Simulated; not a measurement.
# Sb2Pd2Sr, r2SCAN with spin-orbit coupling: a self-consistent calculation at fixed positions

Program: an electronic-structure code (development build), plane waves with its own PAW datasets. The cell is a known structure type with other elements put in, at an estimated volume. It was generated, and needn't be a real material.

## Input

Lengths are in Å, energies in eV and positions fractional. Keys for the starting density, mixing and convergence are left out.

```yaml
crystal:
  lattice:
    - [0.0, 4.494788, 0.0]
    - [4.494788, 0.0, 0.0]
    - [2.247394, 2.247394, -5.150299]
  atoms:
    - { symbol: Sb, position: [0.386, 0.386, 0.228] }
    - { symbol: Sb, position: [0.614, 0.614, 0.772] }
    - { symbol: Pd, position: [0.75, 0.25, 0.5], spin: 1, spin_axis: [0.37135, 0.37135, -0.851] }
    - { symbol: Pd, position: [0.25, 0.75, 0.5], spin: 1, spin_axis: [0.37135, 0.37135, -0.851] }
    - { symbol: Sr, position: [0.0, 0.0, 0.0] }
kpoints:
  mp_grid: { grid: [5, 5, 4], shift: [0.0, 0.0, 0.5] }
magnetization:
  noncollinear: true
  spin_orbit: true
scf:
  occupations: { method: fermi_dirac }
hamiltonian:
  pseudopotentials: { kind: paw_fr }
  xc: r2scan
basis:
  ecutwfc: 500
```

## Result

- Free energy: -30486.8944 eV per cell, -6097.3789 eV per atom (its zero depends on the PAW datasets)
- Energy extrapolated to zero smearing: -30486.8655 eV per cell
- Valence electrons: 76
- k-points at the start of the run: 30
- Spin: spinor wavefunctions, with every site's spin moment under 0.01 μB

Electrons near each atom are the smooth valence density's integral over a sphere (radii in Å: Sb 1.40, Pd 1.40, Sr 1.40). The spheres may overlap, only waves up to 11 Å⁻¹ are summed, and the values aren't ionic charges.

| Atom | Electrons |
|---|---|
| Sb 1 | 13.58 |
| Sb 2 | 13.58 |
| Pd 3 | 17.48 |
| Pd 4 | 17.48 |
| Sr 5 | 8.10 |

Long-wave Fourier components of the smooth valence density, as the integral over the cell of the density times exp(-iG·r), in electrons:

| h k l | d, Å | Re | Im |
|---|---|---|---|
| 0 0 1 | 5.150 | -20.2 | 0.00 |
| 0 1 0 | 4.120 | -10.4 | 0.00 |
| 1 0 0 | 4.120 | -10.4 | 0.00 |
| 0 1 1 | 4.120 | -10.4 | 0.00 |
| 1 0 1 | 4.120 | -10.4 | 0.00 |
| 1 1 1 | 3.178 | -0.94 | 0.00 |
| 1 -1 0 | 3.178 | -0.95 | 0.00 |
| 0 1 2 | 2.728 | 13.0 | 0.00 |
| 0 1 -1 | 2.728 | 13.0 | 0.00 |
| 1 0 2 | 2.728 | 13.0 | 0.00 |
| 1 0 -1 | 2.728 | 13.0 | 0.00 |
| 1 1 0 | 2.705 | 27.7 | 0.00 |
| 1 1 2 | 2.705 | 27.7 | 0.00 |
| 1 -1 1 | 2.705 | 27.7 | 0.00 |

This state isn't known to be the ground state.
